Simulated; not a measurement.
# Sb2Na2H2, HSE06: a self-consistent calculation at fixed positions

Program: an electronic-structure code (development build), plane waves with its own PAW datasets. The cell is a known structure type with other elements put in, at an estimated volume. It was generated, and needn't be a real material.

## Input

Lengths are in Å, energies in eV and positions fractional. Keys for the starting density, mixing and convergence are left out.

```yaml
crystal:
  lattice:
    - [4.092457, 0.0, 0.0]
    - [0.0, 4.085306, 0.0]
    - [1.639307, 0.0, 6.802714]
  atoms:
    - { symbol: Sb, position: [0.937, 0.25, 0.227] }
    - { symbol: Sb, position: [0.063, 0.75, 0.773] }
    - { symbol: Na, position: [0.491, 0.25, 0.829] }
    - { symbol: Na, position: [0.509, 0.75, 0.171] }
    - { symbol: H, position: [0.668, 0.25, 0.386] }
    - { symbol: H, position: [0.332, 0.75, 0.614] }
kpoints:
  mp_grid: { grid: [3, 3, 2], shift: [0, 0, 0] }
magnetization:
  spin_polarized: false
scf:
  occupations: { method: fermi_dirac, width: 0.0548 }
hamiltonian:
  pseudopotentials: { kind: paw }
  xc: hse06
basis:
  ecutwfc: 420
```

## Result

The hybrid ran on the mesh above. Its free energy and density were then corrected to a 5×5×3 mesh, by adding the change that a PBE run showed between the two meshes.

- Free energy: -15977.7521 eV per cell, -2662.9587 eV per atom (its zero depends on the PAW datasets)
- Valence electrons: 50
- k-points at the start of the run: 8
- Spin: not polarised

Electrons near each atom are the smooth valence density's integral over a sphere (radii in Å: Sb 1.40, Na 1.40, H 0.66). The spheres may overlap, only waves up to 11 Å⁻¹ are summed, and the values aren't ionic charges.

| Atom | Electrons |
|---|---|
| Sb 1 | 13.51 |
| Sb 2 | 13.51 |
| Na 3 | 8.44 |
| Na 4 | 8.44 |
| H 5 | 0.90 |
| H 6 | 0.90 |

Long-wave Fourier components of the smooth valence density, as its integral over the cell times exp(-iG·r), in electrons:

| h k l | d, Å | Re | Im |
|---|---|---|---|
| 0 0 1 | 6.803 | 10.4 | 0.00 |
| 1 0 0 | 3.979 | 4.70 | 0.00 |
| 1 0 1 | 3.850 | 6.26 | 0.00 |
| 0 1 1 | 3.502 | -8.42 | 0.00 |
| 0 1 -1 | 3.502 | 8.42 | 0.00 |
| 0 0 2 | 3.401 | -26.2 | 0.00 |
| 1 0 -1 | 3.130 | -11.8 | 0.00 |
| 1 0 2 | 2.949 | -6.91 | 0.00 |
| 1 1 0 | 2.850 | 6.98 | 0.00 |
| 1 -1 0 | 2.850 | -6.98 | 0.00 |
| 1 1 1 | 2.802 | -26.3 | 0.00 |
| 1 -1 1 | 2.802 | 26.3 | 0.00 |
| 0 1 2 | 2.614 | 7.19 | 0.00 |
| 0 1 -2 | 2.614 | -7.19 | 0.00 |

This state isn't known to be the ground state.
